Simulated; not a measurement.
# SnCoS4Cu2, PBEsol +U: a self-consistent calculation at fixed positions

Program: an electronic-structure code (development build), plane waves with its own PAW datasets. The cell is strained, with displaced atoms. It was generated, and needn't be a real material.

## Input

Lengths are in Å, energies in eV and positions fractional. Keys for the starting density, mixing and convergence are left out.

```yaml
crystal:
  lattice:
    - [0.017342, 5.29068, -0.014384]
    - [5.244618, 0.017342, 0.008596]
    - [2.622386, 2.668392, -5.302506]
  atoms:
    - { symbol: Sn, position: [0.50639, 0.516001, 0.01363] }
    - { symbol: Co, position: [0.006897, 0.037655, 0.954214] }
    - { symbol: S, position: [0.378551, 0.367918, 0.715248] }
    - { symbol: S, position: [0.579422, 0.091754, 0.2763] }
    - { symbol: S, position: [0.811441, 0.882406, 0.764203] }
    - { symbol: S, position: [0.140299, 0.63708, 0.297602] }
    - { symbol: Cu, position: [0.784187, 0.245169, 0.477566] }
    - { symbol: Cu, position: [0.194149, 0.694487, 0.5341] }
kpoints:
  mp_grid: { grid: [4, 4, 4], shift: [0.0, 0.5, 0.0] }
magnetization:
  spin_polarized: true
scf:
  occupations: { method: fermi_dirac }
hamiltonian:
  pseudopotentials: { kind: paw }
  xc: pbesol
  hubbard:
    projectors: all-electron-ortho-atomic
    sites:
      - { species: Co, l: d, u_eff: 2.24 }
      - { species: Cu, l: d, u_eff: 1.88 }
      - { species: S, l: p, u_eff: 0.0 }
    v: [{ species: [Co, S], l: [d, p], v: 0.4, r_cut: 2.578 }]
basis:
  ecutwfc: 420
```

## Result

- Free energy: -27757.4903 eV per cell, -3469.6863 eV per atom (its zero depends on the PAW datasets)
- Energy extrapolated to zero smearing: -27757.4792 eV per cell
- Valence electrons: 93
- k-points at the start of the run: 32
- Spin: collinear
- Total spin moment of the cell: about 2.9 μB

Electrons near each atom are the smooth valence density's integral over a sphere (radii in Å: Sn 1.40, Co 1.39, S 1.32, Cu 1.40). The spheres may overlap, only waves up to 11 Å⁻¹ are summed, and the values aren't ionic charges. The spin moments are the program's own, from other spheres that don't overlap.

| Atom | Electrons | Spin moment, μB |
|---|---|---|
| Sn 1 | 12.73 | 0.01 |
| Co 2 | 16.45 | 2.17 |
| S 3 | 5.55 | 0.07 |
| S 4 | 5.43 | 0.07 |
| S 5 | 5.88 | 0.04 |
| S 6 | 6.09 | 0.04 |
| Cu 7 | 18.90 | 0.05 |
| Cu 8 | 19.53 | 0.06 |

Long-wave Fourier components of the smooth valence density, as its integral over the cell times exp(-iG·r), in electrons:

| h k l | d, Å | Re | Im |
|---|---|---|---|
| 0 0 1 | 5.300 | -10.8 | 4.66 |
| 1 0 1 | 4.744 | -1.53 | 6.10 |
| 1 0 0 | 4.723 | 10.8 | 0.17 |
| 0 1 0 | 4.707 | -0.55 | -2.78 |
| 0 1 1 | 4.694 | 5.75 | 2.49 |
| 1 1 1 | 3.737 | -7.24 | -11.0 |
| 1 -1 0 | 3.712 | -8.66 | 8.09 |
| 1 1 2 | 3.056 | 48.9 | -3.21 |
| 1 1 0 | 3.052 | 44.0 | 12.4 |
| 1 -1 1 | 3.049 | 48.0 | 11.5 |
| 1 -1 -1 | 3.032 | 50.4 | -12.5 |
| 1 0 2 | 2.946 | 1.86 | 8.92 |
| 0 1 -1 | 2.935 | 12.2 | -3.41 |
| 1 0 -1 | 2.931 | -7.26 | -4.57 |

This state isn't known to be the ground state.
